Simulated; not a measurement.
# Na2Ta2Ge2O10, a composed functional: a self-consistent calculation at fixed positions

Program: an electronic-structure code (development build), plane waves with its own PAW datasets. The cell is a known structure type with other elements put in, at an estimated volume, with no exact symmetry. It was generated, and needn't be a real material.

## Input

Lengths are in Å, energies in eV and positions fractional. Keys for the starting density, mixing and convergence are left out.

```yaml
crystal:
  lattice:
    - [3.45510652, 4.62384026, -0.00522573]
    - [3.48080466, -4.64355778, 0.08418904]
    - [3.07803246, 0.05840063, -6.82587123]
  atoms:
    - { symbol: Na, position: [0.316134, 0.665355, 0.251352] }
    - { symbol: Na, position: [0.678223, 0.32652, 0.74562] }
    - { symbol: Ta, position: [0.995359, 0.006128, 0.004767] }
    - { symbol: Ta, position: [0.014996, 0.996298, 0.500587] }
    - { symbol: Ge, position: [0.318855, 0.679982, 0.749809] }
    - { symbol: Ge, position: [0.685839, 0.327795, 0.240775] }
    - { symbol: O, position: [0.065627, 0.93574, 0.243772] }
    - { symbol: O, position: [0.936435, 0.063984, 0.748607] }
    - { symbol: O, position: [0.638438, 0.762312, 0.589412] }
    - { symbol: O, position: [0.238424, 0.365459, 0.919687] }
    - { symbol: O, position: [0.369766, 0.253013, 0.409937] }
    - { symbol: O, position: [0.7534, 0.63499, 0.090756] }
    - { symbol: O, position: [0.299511, 0.888934, 0.894764] }
    - { symbol: O, position: [0.101349, 0.696211, 0.61875] }
    - { symbol: O, position: [0.693969, 0.113492, 0.11213] }
    - { symbol: O, position: [0.899226, 0.304281, 0.384883] }
kpoints:
  mp_grid: { grid: [4, 4, 3], shift: [0.0, 0.0, 0.0] }
magnetization:
  spin_polarized: false
scf:
  occupations: { method: fermi_dirac }
  lower_state_search: "off"
hamiltonian:
  pseudopotentials: { kind: paw }
  xc:
    exchange: { pbe: { weight: 1.0, kappa: 1.127, mu: 0.2559 } }
    correlation: { pbe: { weight: 1.0, beta: 0.0333 } }
basis:
  ecutwfc: 420
```

## Result

- Free energy: -37432.8212 eV per cell, -2339.5513 eV per atom (its zero depends on the PAW datasets)
- Energy extrapolated to zero smearing: -37432.8212 eV per cell
- Valence electrons: 132
- k-points at the start of the run: 26
- Spin: not polarised

Electrons near each atom are the smooth valence density's integral over a sphere (radii in Å: Na 1.40, Ta 1.40, Ge 1.40, O 0.95). The spheres may overlap, only waves up to 11 Å⁻¹ are summed, and the values aren't ionic charges.

| Atom | Electrons |
|---|---|
| Na 1 | 8.26 |
| Na 2 | 8.24 |
| Ta 3 | 11.58 |
| Ta 4 | 11.53 |
| Ge 5 | 14.39 |
| Ge 6 | 14.60 |
| O 7 | 5.82 |
| O 8 | 5.79 |
| O 9 | 5.76 |
| O 10 | 5.75 |
| O 11 | 5.77 |
| O 12 | 5.78 |
| O 13 | 5.74 |
| O 14 | 5.78 |
| O 15 | 5.80 |
| O 16 | 5.71 |

Long-wave Fourier components of the smooth valence density, as its integral over the cell times exp(-iG·r), in electrons:

| h k l | d, Å | Re | Im |
|---|---|---|---|
| 0 0 1 | 6.859 | 1.13 | -0.71 |
| 0 1 0 | 5.273 | 9.31 | -0.16 |
| 1 0 0 | 5.209 | 11.9 | -0.52 |
| 1 0 1 | 5.057 | 12.3 | 0.64 |
| 0 1 1 | 5.035 | -13.3 | 0.11 |
| 1 -1 0 | 4.633 | -0.49 | -0.42 |
| 1 -1 1 | 3.874 | -12.9 | 0.11 |
| 1 -1 -1 | 3.805 | 11.6 | 1.34 |
| 0 1 -1 | 3.651 | 16.6 | -1.71 |
| 1 0 -1 | 3.601 | -15.5 | 0.95 |
| 1 1 1 | 3.460 | 0.68 | -0.25 |
| 1 0 2 | 3.453 | 37.0 | -1.19 |
| 0 0 2 | 3.430 | -17.6 | -2.80 |
| 0 1 2 | 3.421 | 36.3 | -1.07 |

This state isn't known to be the ground state.
